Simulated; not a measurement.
# O4Ag12, r2SCAN: a self-consistent calculation at fixed positions

Program: an electronic-structure code (development build), plane waves with its own PAW datasets. The cell is a slab in vacuum. It was generated, and needn't be a real material.

## Input

Lengths are in Å, energies in eV and positions fractional. Keys for the starting density, mixing and convergence are left out.

```yaml
crystal:
  lattice:
    - [5.348842, 0.0, 0.0]
    - [2.644263, -4.522262, 0.0]
    - [0.0, 0.0, 25.82211668]
  atoms:
    - { symbol: O, position: [0.360299, 0.294278, 0.47588334] }
    - { symbol: O, position: [0.353068, 0.325638, 0.67082482] }
    - { symbol: O, position: [0.662014, 0.699371, 0.47915511] }
    - { symbol: O, position: [0.669011, 0.627013, 0.67037827] }
    - { symbol: Ag, position: [0.680057, 0.313989, 0.41355883] }
    - { symbol: Ag, position: [0.707296, 0.256645, 0.61349099] }
    - { symbol: Ag, position: [0.35523, 0.961681, 0.4183022] }
    - { symbol: Ag, position: [0.350562, 0.969483, 0.6156145] }
    - { symbol: Ag, position: [0.029643, 0.660656, 0.42071496] }
    - { symbol: Ag, position: [0.027557, 0.661183, 0.61573247] }
    - { symbol: Ag, position: [0.700876, 0.972365, 0.3332448] }
    - { symbol: Ag, position: [0.698198, 0.976735, 0.53129552] }
    - { symbol: Ag, position: [0.321743, 0.678075, 0.32917518] }
    - { symbol: Ag, position: [0.341297, 0.675023, 0.53028183] }
    - { symbol: Ag, position: [0.988591, 0.34681, 0.33571611] }
    - { symbol: Ag, position: [0.018448, 0.295935, 0.52879363] }
kpoints:
  mp_grid: { grid: [4, 4, 1], shift: [0.5, 0.0, 0.0] }
magnetization:
  spin_polarized: false
scf:
  occupations: { method: gaussian, width: 0.0212 }
  lower_state_search: "off"
hamiltonian:
  pseudopotentials: { kind: paw }
  xc: r2scan
efield:
  axis: 3
  dipole_correction: true
basis:
  ecutwfc: 500
```

## Result

- Free energy: -93506.9856 eV per cell, -5844.1866 eV per atom (its zero depends on the PAW datasets)
- Energy extrapolated to zero smearing: -93506.9850 eV per cell
- Valence electrons: 252
- k-points at the start of the run: 8
- Spin: not polarised

Electrons near each atom are the smooth valence density's integral over a sphere (radii in Å: O 0.95, Ag 1.40). The spheres may overlap, only waves up to 11 Å⁻¹ are summed, and the values aren't ionic charges.

| Atom | Electrons |
|---|---|
| O 1 | 5.57 |
| O 2 | 5.34 |
| O 3 | 5.62 |
| O 4 | 5.31 |
| Ag 5 | 18.03 |
| Ag 6 | 18.05 |
| Ag 7 | 18.08 |
| Ag 8 | 18.00 |
| Ag 9 | 18.02 |
| Ag 10 | 18.00 |
| Ag 11 | 18.01 |
| Ag 12 | 18.23 |
| Ag 13 | 17.97 |
| Ag 14 | 18.07 |
| Ag 15 | 18.01 |
| Ag 16 | 18.04 |

Long-wave Fourier components of the smooth valence density, as its integral over the cell times exp(-iG·r), in electrons:

| h k l | d, Å | Re | Im |
|---|---|---|---|
| 0 0 1 | 25.822 | -193 | -20.2 |
| 0 0 2 | 12.911 | 63.6 | 13.5 |
| 0 0 3 | 8.607 | 38.7 | 14.5 |
| 0 0 4 | 6.455 | -57.2 | -31.9 |
| 0 0 5 | 5.164 | 16.5 | 18.6 |
| 1 0 0 | 4.617 | -4.68 | 1.36 |
| 1 1 0 | 4.590 | -1.24 | 3.13 |
| 1 0 1 | 4.545 | 4.71 | -5.67 |
| 1 0 -1 | 4.545 | 2.24 | 4.52 |
| 0 1 0 | 4.522 | 1.52 | 7.41 |
| 1 1 1 | 4.520 | -0.10 | -5.04 |
| 1 1 -1 | 4.520 | 2.40 | 1.27 |
| 0 1 1 | 4.455 | 0.97 | -4.83 |
| 0 1 -1 | 4.455 | -7.31 | -5.26 |

This state isn't known to be the ground state.
